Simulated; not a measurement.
# Sn2Zr2F12, a composed functional: a self-consistent calculation at fixed positions

Program: an electronic-structure code (development build), plane waves with its own PAW datasets. The cell is a slab in vacuum. It was generated, and needn't be a real material.

## Input

Lengths are in Å, energies in eV and positions fractional. Keys for the starting density, mixing and convergence are left out.

```yaml
crystal:
  lattice:
    - [5.378598, 0.0, 0.0]
    - [0.394642, -6.638073, 0.0]
    - [0.0, 0.0, 22.66187997]
  atoms:
    - { symbol: Sn, position: [0.960034, 0.338116, 0.61301034] }
    - { symbol: Sn, position: [0.924516, 0.07991, 0.46680636] }
    - { symbol: Zr, position: [0.442684, 0.576693, 0.4701284] }
    - { symbol: Zr, position: [0.44555, 0.847845, 0.61098122] }
    - { symbol: F, position: [0.1443, 0.425457, 0.5140335] }
    - { symbol: F, position: [0.177061, 0.732996, 0.42301658] }
    - { symbol: F, position: [0.715179, 0.99458, 0.5626643] }
    - { symbol: F, position: [0.810645, 0.14608, 0.37507921] }
    - { symbol: F, position: [0.632674, 0.610459, 0.548433] }
    - { symbol: F, position: [0.668669, 0.533498, 0.3943707] }
    - { symbol: F, position: [0.248942, 0.814893, 0.5304016] }
    - { symbol: F, position: [0.288794, 0.338509, 0.40963832] }
    - { symbol: F, position: [0.640065, 0.306372, 0.48636132] }
    - { symbol: F, position: [0.63863, 0.847185, 0.45258728] }
    - { symbol: F, position: [0.242504, 0.09751, 0.5929628] }
    - { symbol: F, position: [0.217256, 0.582616, 0.62492079] }
kpoints:
  mp_grid: { grid: [4, 3, 1], shift: [0.5, 0.5, 0.0] }
magnetization:
  spin_polarized: false
scf:
  occupations: { method: gaussian, width: 0.2379 }
  lower_state_search: "off"
hamiltonian:
  pseudopotentials: { kind: paw }
  xc: { exchange: r2scan, correlation: pbesol }
efield:
  axis: 3
  dipole_correction: true
  amplitude: 0.147
basis:
  ecutwfc: 500
```

## Result

- Free energy: -30240.9595 eV per cell, -1890.0600 eV per atom (its zero depends on the PAW datasets)
- Energy extrapolated to zero smearing: -30240.7978 eV per cell
- Valence electrons: 136
- k-points at the start of the run: 6
- Spin: not polarised

Electrons near each atom are the smooth valence density's integral over a sphere (radii in Å: Sn 1.40, Zr 1.40, F 0.96). The spheres may overlap, only waves up to 11 Å⁻¹ are summed, and the values aren't ionic charges.

| Atom | Electrons |
|---|---|
| Sn 1 | 11.83 |
| Sn 2 | 11.83 |
| Zr 3 | 10.06 |
| Zr 4 | 9.86 |
| F 5 | 6.71 |
| F 6 | 6.71 |
| F 7 | 6.72 |
| F 8 | 6.55 |
| F 9 | 6.78 |
| F 10 | 6.61 |
| F 11 | 6.75 |
| F 12 | 6.59 |
| F 13 | 6.80 |
| F 14 | 6.73 |
| F 15 | 6.79 |
| F 16 | 6.74 |

Long-wave Fourier components of the smooth valence density, as its integral over the cell times exp(-iG·r), in electrons:

| h k l | d, Å | Re | Im |
|---|---|---|---|
| 0 0 1 | 22.662 | -118 | 7.71 |
| 0 0 2 | 11.331 | 73.7 | -9.38 |
| 0 0 3 | 7.554 | -23.1 | 3.53 |
| 0 1 0 | 6.638 | -6.24 | -0.02 |
| 0 1 1 | 6.370 | 1.77 | 0.28 |
| 0 1 -1 | 6.370 | 8.08 | -2.47 |
| 0 1 2 | 5.728 | 2.37 | 0.24 |
| 0 1 -2 | 5.728 | -5.90 | 7.13 |
| 0 0 4 | 5.665 | -13.3 | 6.27 |
| 1 0 0 | 5.369 | -3.96 | -2.11 |
| 1 0 1 | 5.224 | 14.6 | 3.42 |
| 1 0 -1 | 5.224 | -5.31 | -0.80 |
| 0 1 3 | 4.986 | -3.77 | 0.03 |
| 0 1 -3 | 4.986 | 1.30 | -11.6 |

This state isn't known to be the ground state.
